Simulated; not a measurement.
# Cd6Ho2, PBE: a self-consistent calculation at fixed positions

Program: an electronic-structure code (development build), plane waves with its own PAW datasets. The cell is a known structure type with other elements put in, at an estimated volume. It was generated, and needn't be a real material.

## Input

Lengths are in Å, energies in eV and positions fractional. Keys for the starting density, mixing and convergence are left out.

```yaml
crystal:
  lattice:
    - [3.51901829, 5.54410837, 0.0]
    - [3.51901829, -5.54410837, 0.0]
    - [0.0, 0.0, -4.90327572]
  atoms:
    - { symbol: Cd, position: [0.3079, 0.1179, 0.75] }
    - { symbol: Cd, position: [0.6921, 0.8821, 0.25] }
    - { symbol: Cd, position: [0.1179, 0.3079, 0.25] }
    - { symbol: Cd, position: [0.8821, 0.6921, 0.75] }
    - { symbol: Cd, position: [0.8249, 0.1751, 0.75] }
    - { symbol: Cd, position: [0.1751, 0.8249, 0.25] }
    - { symbol: Ho, position: [0.3679, 0.6321, 0.75], spin: 4.0 }
    - { symbol: Ho, position: [0.6321, 0.3679, 0.25], spin: -4.0 }
kpoints:
  mp_grid: { grid: [3, 3, 4], shift: [0.0, 0.0, 0.5] }
magnetization:
  spin_polarized: true
scf:
  occupations: { method: fermi_dirac }
hamiltonian:
  pseudopotentials: { kind: paw }
  xc: pbe
basis:
  ecutwfc: 420
```

## Result

- Free energy: -72167.6957 eV per cell, -9020.9620 eV per atom (its zero depends on the PAW datasets)
- Energy extrapolated to zero smearing: -72167.5358 eV per cell
- Valence electrons: 162
- k-points at the start of the run: 18 (the crystal's symmetry wasn't imposed)
- Spin: collinear
- Total spin moment of the cell: about 0.0 μB

Electrons near each atom are the smooth valence density's integral over a sphere (radii in Å: Cd 1.40, Ho 1.40). The spheres may overlap, only waves up to 11 Å⁻¹ are summed, and the values aren't ionic charges. The spin moments are the program's own, from other spheres that don't overlap.

| Atom | Electrons | Spin moment, μB |
|---|---|---|
| Cd 1 | 18.79 | 0.00 |
| Cd 2 | 18.79 | 0.00 |
| Cd 3 | 18.79 | 0.00 |
| Cd 4 | 18.79 | 0.00 |
| Cd 5 | 18.76 | 0.00 |
| Cd 6 | 18.76 | 0.00 |
| Ho 7 | 18.84 | 3.52 |
| Ho 8 | 18.84 | -3.52 |

Long-wave Fourier components of the smooth valence density, as its integral over the cell times exp(-iG·r), in electrons:

| h k l | d, Å | Re | Im |
|---|---|---|---|
| 0 1 0 | 5.942 | 5.10 | 0.00 |
| 1 0 0 | 5.942 | 5.10 | 0.00 |
| 1 -1 0 | 5.544 | 1.97 | 0.00 |
| 0 1 1 | 3.782 | -3.38 | 0.00 |
| 0 1 -1 | 3.782 | 3.38 | 0.00 |
| 1 0 1 | 3.782 | 3.38 | 0.00 |
| 1 0 -1 | 3.782 | -3.38 | 0.00 |
| 1 -1 1 | 3.673 | 1.59 | 0.00 |
| 1 -1 -1 | 3.673 | -1.59 | 0.00 |
| 1 1 0 | 3.519 | 6.41 | 0.00 |
| 1 -2 0 | 3.272 | -8.35 | 0.00 |
| 2 -1 0 | 3.272 | -8.35 | 0.00 |
| 0 2 0 | 2.971 | -35.7 | 0.00 |
| 2 0 0 | 2.971 | -35.7 | 0.00 |

This state isn't known to be the ground state. An open f shell has many self-consistent states, and a run often ends in a higher one.
